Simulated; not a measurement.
# In2Na2, HSE06: a self-consistent calculation at fixed positions

Program: an electronic-structure code (development build), plane waves with its own PAW datasets. The cell is strained, with displaced atoms. It was generated, and needn't be a real material.

## Input

Lengths are in Å, energies in eV and positions fractional. Keys for the starting density, mixing and convergence are left out.

```yaml
crystal:
  lattice:
    - [0.023167, 3.668537, 3.593039]
    - [3.604143, 0.005959, 3.610247]
    - [3.638006, 3.719608, -0.027904]
  atoms:
    - { symbol: In, position: [0.474807, 0.510837, 0.510628] }
    - { symbol: In, position: [0.746795, 0.746091, 0.763192] }
    - { symbol: Na, position: [0.999505, 0.992123, 0.998328] }
    - { symbol: Na, position: [0.253398, 0.249249, 0.241227] }
kpoints:
  mp_grid: { grid: [3, 3, 3], shift: [0, 0, 0] }
magnetization:
  spin_polarized: false
scf:
  occupations: { method: fermi_dirac }
hamiltonian:
  pseudopotentials: { kind: paw }
  xc: hse06
basis:
  ecutwfc: 420
```

## Result

The hybrid ran on the mesh above. Its free energy and density were then corrected to a 4×4×4 mesh, by adding the change that a PBE run showed between the two meshes.

- Free energy: -14177.2799 eV per cell, -3544.3200 eV per atom (its zero depends on the PAW datasets)
- Valence electrons: 44
- k-points at the start of the run: 14
- Spin: not polarised

Electrons near each atom are the smooth valence density's integral over a sphere (radii in Å: In 1.40, Na 1.40). The spheres may overlap, only waves up to 11 Å⁻¹ are summed, and the values aren't ionic charges.

| Atom | Electrons |
|---|---|
| In 1 | 11.42 |
| In 2 | 11.42 |
| Na 3 | 8.31 |
| Na 4 | 8.31 |

Long-wave Fourier components of the smooth valence density, as its integral over the cell times exp(-iG·r), in electrons:

| h k l | d, Å | Re | Im |
|---|---|---|---|
| 0 0 1 | 4.244 | -0.98 | 2.94 |
| 1 1 1 | 4.201 | -2.84 | -1.92 |
| 0 1 0 | 4.192 | -2.35 | 3.19 |
| 1 0 0 | 4.166 | -2.42 | 0.69 |
| 1 0 1 | 3.691 | -0.02 | 1.22 |
| 1 1 0 | 3.615 | -0.04 | 0.88 |
| 0 1 1 | 3.609 | -0.07 | -0.66 |
| 1 1 2 | 2.601 | 25.4 | -0.03 |
| 0 1 -1 | 2.599 | 25.5 | 0.62 |
| 2 1 1 | 2.567 | 25.1 | 1.56 |
| 1 -1 0 | 2.561 | 25.0 | 0.96 |
| 1 0 -1 | 2.558 | 25.0 | 1.58 |
| 1 2 1 | 2.551 | 25.1 | 0.58 |
| 1 0 2 | 2.235 | -1.02 | 0.33 |

This state isn't known to be the ground state.
